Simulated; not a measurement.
# S2Sn2Cu2, PBE +U: a self-consistent calculation at fixed positions

Program: an electronic-structure code (development build), plane waves with its own PAW datasets. The cell is a known structure type with other elements put in, at an estimated volume. It was generated, and needn't be a real material.

## Input

Lengths are in Å, energies in eV and positions fractional. Keys for the starting density, mixing and convergence are left out.

```yaml
crystal:
  lattice:
    - [4.140259, 0.0, 0.0]
    - [0.0, 4.140259, 0.0]
    - [0.0, 0.0, 6.886968]
  atoms:
    - { symbol: S, position: [0.25, 0.25, 0.723] }
    - { symbol: S, position: [0.75, 0.75, 0.277] }
    - { symbol: Sn, position: [0.25, 0.25, 0.151] }
    - { symbol: Sn, position: [0.75, 0.75, 0.849] }
    - { symbol: Cu, position: [0.75, 0.25, 0.5] }
    - { symbol: Cu, position: [0.25, 0.75, 0.5] }
kpoints:
  mp_grid: { grid: [4, 4, 3], shift: [0.5, 0.5, 0.5] }
magnetization:
  spin_polarized: true
  magnetic_field: 28.38
scf:
  occupations: { method: fermi_dirac }
hamiltonian:
  pseudopotentials: { kind: paw }
  xc: pbe
  hubbard:
    projectors: all-electron-ortho-atomic
    sites: [{ species: Cu, l: d, u_eff: 1.55 }]
basis:
  ecutwfc: 420
```

## Result

- Free energy: -27102.0814 eV per cell, -4517.0136 eV per atom (its zero depends on the PAW datasets)
- Energy extrapolated to zero smearing: -27102.0258 eV per cell
- Valence electrons: 78
- k-points at the start of the run: 6
- Spin: collinear, with every site's spin moment under 0.01 μB

Electrons near each atom are the smooth valence density's integral over a sphere (radii in Å: S 1.32, Sn 1.40, Cu 1.40). The spheres may overlap, only waves up to 11 Å⁻¹ are summed, and the values aren't ionic charges.

| Atom | Electrons |
|---|---|
| S 1 | 5.28 |
| S 2 | 5.28 |
| Sn 3 | 12.07 |
| Sn 4 | 12.07 |
| Cu 5 | 18.34 |
| Cu 6 | 18.34 |

Long-wave Fourier components of the smooth valence density, as its integral over the cell times exp(-iG·r), in electrons:

| h k l | d, Å | Re | Im |
|---|---|---|---|
| 0 0 1 | 6.887 | -23.2 | 0.00 |
| 0 1 1 | 3.548 | -8.43 | 0.00 |
| 0 1 -1 | 3.548 | 8.43 | 0.00 |
| 1 0 1 | 3.548 | -8.43 | 0.00 |
| 1 0 -1 | 3.548 | 8.43 | 0.00 |
| 0 0 2 | 3.443 | 19.0 | 0.00 |
| 1 1 0 | 2.928 | 7.97 | 0.00 |
| 1 -1 0 | 2.928 | -7.97 | 0.00 |
| 1 1 1 | 2.694 | -35.5 | 0.00 |
| 1 1 -1 | 2.694 | -35.5 | 0.00 |
| 1 -1 1 | 2.694 | 35.5 | 0.00 |
| 1 -1 -1 | 2.694 | 35.5 | 0.00 |
| 0 1 2 | 2.647 | -15.0 | 0.00 |
| 0 1 -2 | 2.647 | 15.0 | 0.00 |

This state isn't known to be the ground state.
